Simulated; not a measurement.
# Au2PtSbNb2B2O8, a composed functional: a self-consistent calculation at fixed positions

Program: an electronic-structure code (development build), plane waves with its own PAW datasets. The cell is a stack of two films. It was generated, and needn't be a real material.

## Input

Lengths are in Å, energies in eV and positions fractional. Keys for the starting density, mixing and convergence are left out.

```yaml
crystal:
  lattice:
    - [4.927885, 0.001941, -0.000889]
    - [1.893078, -4.505396, 0.001269]
    - [-0.001488, -0.002945, 8.237568]
  atoms:
    - { symbol: Au, position: [0.931436, 0.499596, 0.356228] }
    - { symbol: Au, position: [0.262632, 0.831008, 0.154842] }
    - { symbol: Pt, position: [0.945273, 0.499904, 0.04624] }
    - { symbol: Sb, position: [0.595897, 0.151822, 0.250175] }
    - { symbol: Nb, position: [0.422638, 0.768988, 0.765933] }
    - { symbol: Nb, position: [0.05368, 0.35163, 0.621456] }
    - { symbol: B, position: [0.830328, 0.150154, 0.904325] }
    - { symbol: B, position: [0.663621, 0.972897, 0.477854] }
    - { symbol: O, position: [0.737629, 0.391645, 0.803344] }
    - { symbol: O, position: [0.852567, 0.155891, 0.471139] }
    - { symbol: O, position: [0.093169, 0.067018, 0.807764] }
    - { symbol: O, position: [0.21321, 0.507337, 0.849352] }
    - { symbol: O, position: [0.762121, 0.716592, 0.576572] }
    - { symbol: O, position: [0.292707, 0.6049, 0.530928] }
    - { symbol: O, position: [0.395091, 0.079544, 0.572607] }
    - { symbol: O, position: [0.651253, 0.956159, 0.900782] }
kpoints:
  mp_grid: { grid: [4, 4, 3], shift: [0.0, 0.0, 0.0] }
magnetization:
  spin_polarized: false
scf:
  occupations: { method: fermi_dirac }
  lower_state_search: "off"
hamiltonian:
  pseudopotentials: { kind: paw }
  xc: { exchange: rpbe, correlation: pbe }
basis:
  ecutwfc: 420
```

## Result

- Free energy: -59334.0970 eV per cell, -3708.3811 eV per atom (its zero depends on the PAW datasets)
- Energy extrapolated to zero smearing: -59334.0415 eV per cell
- Valence electrons: 151
- k-points at the start of the run: 26
- Spin: not polarised

Electrons near each atom are the smooth valence density's integral over a sphere (radii in Å: Au 1.40, Pt 1.40, Sb 1.40, Nb 1.40, B 1.15, O 0.95). The spheres may overlap, only waves up to 11 Å⁻¹ are summed, and the values aren't ionic charges.

| Atom | Electrons |
|---|---|
| Au 1 | 18.33 |
| Au 2 | 17.76 |
| Pt 3 | 16.97 |
| Sb 4 | 13.20 |
| Nb 5 | 12.33 |
| Nb 6 | 12.92 |
| B 7 | 4.68 |
| B 8 | 4.84 |
| O 9 | 6.08 |
| O 10 | 5.89 |
| O 11 | 6.16 |
| O 12 | 5.69 |
| O 13 | 6.09 |
| O 14 | 5.59 |
| O 15 | 6.09 |
| O 16 | 5.77 |

Long-wave Fourier components of the smooth valence density, as its integral over the cell times exp(-iG·r), in electrons:

| h k l | d, Å | Re | Im |
|---|---|---|---|
| 0 0 1 | 8.238 | -2.29 | -2.14 |
| 1 0 0 | 4.544 | 17.1 | 0.89 |
| 0 1 0 | 4.506 | -14.0 | 2.08 |
| 0 0 2 | 4.119 | -6.22 | -3.87 |
| 1 1 0 | 4.087 | -17.0 | -17.5 |
| 1 0 -1 | 3.980 | -6.16 | -0.64 |
| 1 0 1 | 3.978 | 5.39 | -10.5 |
| 0 1 1 | 3.954 | 2.41 | 9.88 |
| 0 1 -1 | 3.952 | 2.28 | 9.23 |
| 1 1 1 | 3.661 | 18.6 | -0.73 |
| 1 1 -1 | 3.661 | -2.04 | -3.54 |
| 1 0 -2 | 3.053 | 34.0 | 3.73 |
| 1 0 2 | 3.051 | -3.32 | 9.67 |
| 0 1 2 | 3.041 | -0.22 | -4.58 |

This state isn't known to be the ground state.
